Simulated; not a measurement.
# C4N2H2, a composed functional: a self-consistent calculation at fixed positions

Program: an electronic-structure code (development build), plane waves with its own PAW datasets. The system is an isolated atom, molecule or cluster in a periodic box.

## Input

Lengths are in Å, energies in eV and positions fractional. Keys for the starting density, mixing and convergence are left out.

```yaml
crystal:
  lattice:
    - [9.382638, 0.0, 0.0]
    - [0.0, 11.450191, 0.0]
    - [0.0, 0.0, 12.955967]
  atoms:
    - { symbol: C, position: [0.471837581, 0.439465955, 0.599425186] }
    - { symbol: C, position: [0.531862644, 0.549087955, 0.616701405], spin: -1.0 }
    - { symbol: "N", position: [0.557126735, 0.62205012, 0.537517493] }
    - { symbol: "N", position: [0.540034995, 0.598976816, 0.447480653] }
    - { symbol: C, position: [0.481272216, 0.484881782, 0.419476588] }
    - { symbol: C, position: [0.442873265, 0.412966119, 0.497901458], spin: 1.0 }
    - { symbol: H, position: [0.464529866, 0.37794988, 0.662357367] }
    - { symbol: H, position: [0.457485512, 0.463677328, 0.337642633] }
kpoints:
  mp_grid: { grid: [1, 1, 1], shift: [0.0, 0.0, 0.0] }
magnetization:
  spin_polarized: true
scf:
  occupations: { method: fermi_dirac, width: 0.0302 }
hamiltonian:
  pseudopotentials: { kind: paw }
  xc: { exchange: { rpw86: 0.64, slater: 0.36 }, correlation: pbe }
basis:
  ecutwfc: 420
```

## Result

- Free energy: -1780.3144 eV per cell, -222.5393 eV per atom (its zero depends on the PAW datasets)
- Energy extrapolated to zero smearing: -1780.3144 eV per cell
- Valence electrons: 28
- k-points at the start of the run: 1
- Spin: collinear
- Total spin moment of the cell: about 0.0 μB

Electrons near each atom are the smooth valence density's integral over a sphere (radii in Å: C 1.06, N 1.02, H 0.66). The spheres may overlap, only waves up to 11 Å⁻¹ are summed, and the values aren't ionic charges. The spin moments are the program's own, from other spheres that don't overlap.

| Atom | Electrons | Spin moment, μB |
|---|---|---|
| C 1 | 4.66 | 0.00 |
| C 2 | 4.43 | -0.03 |
| N 3 | 5.75 | 0.00 |
| N 4 | 5.58 | 0.01 |
| C 5 | 4.57 | 0.00 |
| C 6 | 4.38 | 0.02 |
| H 7 | 0.87 | 0.00 |
| H 8 | 0.82 | 0.00 |

Long-wave Fourier components of the smooth valence density, as its integral over the cell times exp(-iG·r), in electrons:

| h k l | d, Å | Re | Im |
|---|---|---|---|
| 0 0 1 | 12.956 | -23.7 | 2.52 |
| 0 1 0 | 11.450 | -23.3 | 2.82 |
| 1 0 0 | 9.383 | -25.5 | 0.82 |
| 0 1 1 | 8.580 | 19.9 | -4.82 |
| 0 1 -1 | 8.580 | 19.2 | -0.88 |
| 1 0 1 | 7.599 | 21.2 | -3.11 |
| 1 0 -1 | 7.599 | 21.9 | 1.43 |
| 1 1 0 | 7.257 | 18.1 | -2.93 |
| 1 -1 0 | 7.257 | 24.5 | 2.20 |
| 0 0 2 | 6.478 | 13.7 | -2.98 |
| 1 1 1 | 6.332 | -15.0 | 4.43 |
| 1 1 -1 | 6.332 | -15.0 | 1.59 |
| 1 -1 1 | 6.332 | -20.0 | -0.07 |
| 1 -1 -1 | 6.332 | -21.4 | -4.33 |

This state isn't known to be the ground state.
